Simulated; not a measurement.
# ClB, PBE: a self-consistent calculation at fixed positions

Program: an electronic-structure code (development build), plane waves with its own PAW datasets. The system is an isolated atom, molecule or cluster in a periodic box.

## Input

Lengths are in Å, energies in eV and positions fractional. Keys for the starting density, mixing and convergence are left out.

```yaml
crystal:
  lattice:
    - [10.321461, 0.0, 0.0]
    - [0.0, 10.321461, 0.0]
    - [0.0, 0.0, 10.321461]
  atoms:
    - { symbol: Cl, position: [0.5, 0.5, 0.419175336], spin: 2.0 }
    - { symbol: B, position: [0.5, 0.5, 0.580824664], spin: 0.0 }
kpoints:
  mp_grid: { grid: [1, 1, 1], shift: [0.0, 0.0, 0.0] }
magnetization:
  spin_polarized: true
scf:
  occupations: { method: fermi_dirac }
hamiltonian:
  pseudopotentials: { kind: paw }
  xc: pbe
basis:
  ecutwfc: 420
```

## Result

- Free energy: -1233.1650 eV per cell, -616.5825 eV per atom (its zero depends on the PAW datasets)
- Energy extrapolated to zero smearing: -1233.1650 eV per cell
- Valence electrons: 10
- k-points at the start of the run: 1
- Spin: collinear, with every site's spin moment under 0.01 μB

Electrons near each atom are the smooth valence density's integral over a sphere (radii in Å: Cl 1.28, B 1.15). The spheres may overlap, only waves up to 11 Å⁻¹ are summed, and the values aren't ionic charges.

| Atom | Electrons |
|---|---|
| Cl 1 | 6.36 |
| B 2 | 2.63 |

Long-wave Fourier components of the smooth valence density, as its integral over the cell times exp(-iG·r), in electrons:

| h k l | d, Å | Re | Im |
|---|---|---|---|
| 0 0 1 | 10.322 | -8.07 | -1.67 |
| 0 1 0 | 10.322 | -9.35 | 0.00 |
| 1 0 0 | 10.322 | -9.35 | 0.00 |
| 0 1 1 | 7.298 | 7.56 | 1.59 |
| 0 1 -1 | 7.298 | 7.56 | -1.59 |
| 1 0 1 | 7.298 | 7.56 | 1.59 |
| 1 0 -1 | 7.298 | 7.56 | -1.59 |
| 1 1 0 | 7.298 | 8.75 | 0.00 |
| 1 -1 0 | 7.298 | 8.75 | 0.00 |
| 1 1 1 | 5.959 | -7.09 | -1.52 |
| 1 1 -1 | 5.959 | -7.09 | 1.52 |
| 1 -1 1 | 5.959 | -7.09 | -1.52 |
| 1 -1 -1 | 5.959 | -7.09 | 1.52 |
| 0 0 2 | 5.161 | 3.84 | 2.73 |

This state isn't known to be the ground state.
